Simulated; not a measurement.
# O6B2Gd2, a composed functional: a self-consistent calculation at fixed positions

Program: an electronic-structure code (development build), plane waves with its own PAW datasets. The cell matches entry 4001742 of the Crystallography Open Database, at 0.983 times its volume per atom.

## Input

Lengths are in Å, energies in eV and positions fractional. Keys for the starting density, mixing and convergence are left out.

```yaml
crystal:
  lattice:
    - [4.09160753, 0.0, 0.0]
    - [-2.04580376, 3.54343512, 0.0]
    - [0.0, 0.0, 8.54232684]
  atoms:
    - { symbol: O, position: [0.148, 0.296, 0.25] }
    - { symbol: O, position: [0.852, 0.148, 0.75] }
    - { symbol: O, position: [0.704, 0.852, 0.25] }
    - { symbol: O, position: [0.852, 0.704, 0.75] }
    - { symbol: O, position: [0.148, 0.852, 0.25] }
    - { symbol: O, position: [0.296, 0.148, 0.75] }
    - { symbol: B, position: [0.3333, 0.6667, 0.25] }
    - { symbol: B, position: [0.6666, 0.3333, 0.75] }
    - { symbol: Gd, position: [0.0, 0.0, 0.0] }
    - { symbol: Gd, position: [0.0, 0.0, 0.5] }
kpoints:
  mp_grid: { grid: [5, 5, 2], shift: [0.0, 0.0, 0.0] }
magnetization:
  spin_polarized: false
scf:
  occupations: { method: gaussian, width: 0.0249 }
  lower_state_search: standard
hamiltonian:
  pseudopotentials: { kind: paw }
  xc: { exchange: r2scan, correlation: pbesol }
basis:
  ecutwfc: 500
```

## Result

- Free energy: -22427.6100 eV per cell, -2242.7610 eV per atom (its zero depends on the PAW datasets)
- Energy extrapolated to zero smearing: -22427.6066 eV per cell
- Valence electrons: 78
- k-points at the start of the run: 18
- Spin: not polarised

Electrons near each atom are the smooth valence density's integral over a sphere (radii in Å: O 0.95, B 1.15, Gd 1.40). The spheres may overlap, only waves up to 11 Å⁻¹ are summed, and the values aren't ionic charges.

| Atom | Electrons |
|---|---|
| O 1 | 6.00 |
| O 2 | 6.00 |
| O 3 | 6.00 |
| O 4 | 6.00 |
| O 5 | 6.00 |
| O 6 | 6.00 |
| B 7 | 6.30 |
| B 8 | 6.30 |
| Gd 9 | 15.91 |
| Gd 10 | 15.91 |

Long-wave Fourier components of the smooth valence density, as its integral over the cell times exp(-iG·r), in electrons:

| h k l | d, Å | Re | Im |
|---|---|---|---|
| 0 0 2 | 4.271 | -9.26 | 0.00 |
| 1 -1 0 | 3.543 | 31.4 | 0.00 |
| 1 0 0 | 3.543 | 31.4 | 0.00 |
| 0 1 0 | 3.543 | 31.4 | 0.00 |
| 1 -1 1 | 3.273 | 8.55 | 0.00 |
| 1 -1 -1 | 3.273 | -8.55 | 0.00 |
| 1 0 1 | 3.273 | -8.55 | 0.00 |
| 1 0 -1 | 3.273 | 8.55 | 0.00 |
| 0 1 1 | 3.273 | 8.56 | 0.00 |
| 0 1 -1 | 3.273 | -8.56 | 0.00 |
| 1 -1 2 | 2.727 | 13.1 | 0.00 |
| 1 -1 -2 | 2.727 | 13.1 | 0.00 |
| 1 0 2 | 2.727 | 13.1 | 0.00 |
| 1 0 -2 | 2.727 | 13.1 | 0.00 |

This state isn't known to be the ground state.
